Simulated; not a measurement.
# Te10Hf2, a composed functional: a self-consistent calculation at fixed positions

Program: an electronic-structure code (development build), plane waves with its own PAW datasets. The cell is a known structure type with other elements put in, at an estimated volume, with no exact symmetry. It was generated, and needn't be a real material.

## Input

Lengths are in Å, energies in eV and positions fractional. Keys for the starting density, mixing and convergence are left out.

```yaml
crystal:
  lattice:
    - [4.1012888, 0.01744354, -0.03799557]
    - [2.01884196, -7.52932733, -0.01258429]
    - [0.13126371, 0.01215269, -13.95768582]
  atoms:
    - { symbol: Te, position: [0.664174, 0.66486, 0.739439] }
    - { symbol: Te, position: [0.342635, 0.339405, 0.252625] }
    - { symbol: Te, position: [0.236241, 0.58574, 0.560802] }
    - { symbol: Te, position: [0.841454, 0.416319, 0.062986] }
    - { symbol: Te, position: [0.777874, 0.417769, 0.43407] }
    - { symbol: Te, position: [0.220389, 0.563549, 0.94786] }
    - { symbol: Hf, position: [0.358662, 0.33703, 0.75954] }
    - { symbol: Hf, position: [0.719356, 0.601559, 0.252139] }
    - { symbol: Te, position: [0.916502, 0.153684, 0.866774] }
    - { symbol: Te, position: [0.060302, 0.838833, 0.351516] }
    - { symbol: Te, position: [0.060527, 0.861474, 0.140692] }
    - { symbol: Te, position: [0.916111, 0.139184, 0.661651] }
kpoints:
  mp_grid: { grid: [5, 3, 2], shift: [0.0, 0.0, 0.5] }
magnetization:
  spin_polarized: false
scf:
  occupations: { method: fermi_dirac, width: 0.0532 }
  lower_state_search: "off"
hamiltonian:
  pseudopotentials: { kind: paw }
  xc:
    exchange: { pbe: { weight: 1.0, kappa: 1.267, mu: 0.1548 } }
    correlation: { pbe: { weight: 1.0, beta: 0.0879 } }
basis:
  ecutwfc: 420
```

## Result

- Free energy: -100417.6631 eV per cell, -8368.1386 eV per atom (its zero depends on the PAW datasets)
- Energy extrapolated to zero smearing: -100417.6594 eV per cell
- Valence electrons: 212
- k-points at the start of the run: 15
- Spin: not polarised

Electrons near each atom are the smooth valence density's integral over a sphere (radii in Å: Te 1.40, Hf 1.40). The spheres may overlap, only waves up to 11 Å⁻¹ are summed, and the values aren't ionic charges.

| Atom | Electrons |
|---|---|
| Te 1 | 13.98 |
| Te 2 | 14.12 |
| Te 3 | 13.93 |
| Te 4 | 14.05 |
| Te 5 | 14.02 |
| Te 6 | 14.03 |
| Hf 7 | 23.81 |
| Hf 8 | 23.84 |
| Te 9 | 14.10 |
| Te 10 | 14.02 |
| Te 11 | 13.97 |
| Te 12 | 14.11 |

Long-wave Fourier components of the smooth valence density, as its integral over the cell times exp(-iG·r), in electrons:

| h k l | d, Å | Re | Im |
|---|---|---|---|
| 0 0 1 | 13.956 | 3.10 | -1.30 |
| 0 1 0 | 7.538 | -63.1 | -6.94 |
| 0 0 2 | 6.978 | -49.3 | 2.32 |
| 0 1 -1 | 6.637 | -34.8 | -14.5 |
| 0 1 1 | 6.628 | 36.7 | 2.55 |
| 0 1 -2 | 5.125 | -4.66 | 8.63 |
| 0 1 2 | 5.117 | 7.89 | 2.86 |
| 0 0 3 | 4.652 | 5.56 | -2.66 |
| 1 0 0 | 3.965 | 23.6 | 5.68 |
| 0 1 -3 | 3.962 | 14.0 | 11.4 |
| 0 1 3 | 3.956 | -16.6 | -1.30 |
| 1 1 0 | 3.948 | 25.4 | 3.78 |
| 1 0 1 | 3.833 | 22.4 | -13.9 |
| 1 1 1 | 3.817 | -19.9 | 4.61 |

This state isn't known to be the ground state.
